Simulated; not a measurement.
# Sb4O10, a composed functional: a self-consistent calculation at fixed positions

Program: an electronic-structure code (development build), plane waves with its own PAW datasets. The cell is a slab in vacuum. It was generated, and needn't be a real material.

## Input

Lengths are in Å, energies in eV and positions fractional. Keys for the starting density, mixing and convergence are left out.

```yaml
crystal:
  lattice:
    - [4.723921, 0.0, 0.0]
    - [-2.621835, 6.496372, 0.0]
    - [0.0, 0.0, 13.101509]
  atoms:
    - { symbol: Sb, position: [0.421299, 0.424573, 0.339613] }
    - { symbol: Sb, position: [0.205086, 0.891527, 0.347749] }
    - { symbol: Sb, position: [0.677576, 0.79816, 0.152982] }
    - { symbol: Sb, position: [0.922013, 0.32725, 0.126423] }
    - { symbol: O, position: [0.441672, 0.740975, 0.28388] }
    - { symbol: O, position: [0.848741, 0.581938, 0.387267] }
    - { symbol: O, position: [0.66888, 0.496741, 0.199695] }
    - { symbol: O, position: [0.250614, 0.653546, 0.089968] }
    - { symbol: O, position: [0.815695, 0.795484, 0.024968] }
    - { symbol: O, position: [0.073796, 0.325373, 0.248998] }
    - { symbol: O, position: [0.187115, 0.212539, 0.067664] }
    - { symbol: O, position: [0.026111, 0.890409, 0.212703] }
    - { symbol: O, position: [0.442196, 0.146004, 0.34498] }
    - { symbol: O, position: [0.604164, 0.063646, 0.143129] }
kpoints:
  mp_grid: { grid: [4, 3, 1], shift: [0.0, 0.5, 0.0] }
magnetization:
  spin_polarized: false
scf:
  occupations: { method: fermi_dirac }
  lower_state_search: "off"
hamiltonian:
  pseudopotentials: { kind: paw }
  xc: { exchange: { rpbe: 0.77, pbe: 0.23 }, correlation: pbe }
basis:
  ecutwfc: 420
```

## Result

- Free energy: -31633.5694 eV per cell, -2259.5407 eV per atom (its zero depends on the PAW datasets)
- Energy extrapolated to zero smearing: -31633.4089 eV per cell
- Valence electrons: 120
- k-points at the start of the run: 7
- Spin: not polarised

Electrons near each atom are the smooth valence density's integral over a sphere (radii in Å: Sb 1.40, O 0.95). The spheres may overlap, only waves up to 11 Å⁻¹ are summed, and the values aren't ionic charges.

| Atom | Electrons |
|---|---|
| Sb 1 | 13.42 |
| Sb 2 | 13.93 |
| Sb 3 | 14.54 |
| Sb 4 | 13.99 |
| O 5 | 5.78 |
| O 6 | 5.55 |
| O 7 | 5.66 |
| O 8 | 5.48 |
| O 9 | 5.54 |
| O 10 | 5.92 |
| O 11 | 5.49 |
| O 12 | 5.95 |
| O 13 | 5.91 |
| O 14 | 5.73 |

Long-wave Fourier components of the smooth valence density, as its integral over the cell times exp(-iG·r), in electrons:

| h k l | d, Å | Re | Im |
|---|---|---|---|
| 0 0 1 | 13.101 | 16.7 | -89.0 |
| 0 0 2 | 6.551 | -26.0 | -10.5 |
| 0 1 0 | 6.496 | -4.40 | 8.00 |
| 0 1 1 | 5.820 | 7.75 | 4.29 |
| 0 1 -1 | 5.820 | -1.70 | -3.27 |
| 0 1 2 | 4.613 | -0.27 | -3.53 |
| 0 1 -2 | 4.613 | 3.39 | 1.78 |
| 1 -1 0 | 4.495 | 9.01 | -0.42 |
| 1 0 0 | 4.381 | -1.15 | -1.02 |
| 0 0 3 | 4.367 | 7.00 | -18.3 |
| 1 -1 1 | 4.251 | 0.85 | 16.2 |
| 1 -1 -1 | 4.251 | 1.57 | 26.1 |
| 1 0 1 | 4.154 | 8.12 | 19.0 |
| 1 0 -1 | 4.154 | 12.6 | 10.6 |

This state isn't known to be the ground state.
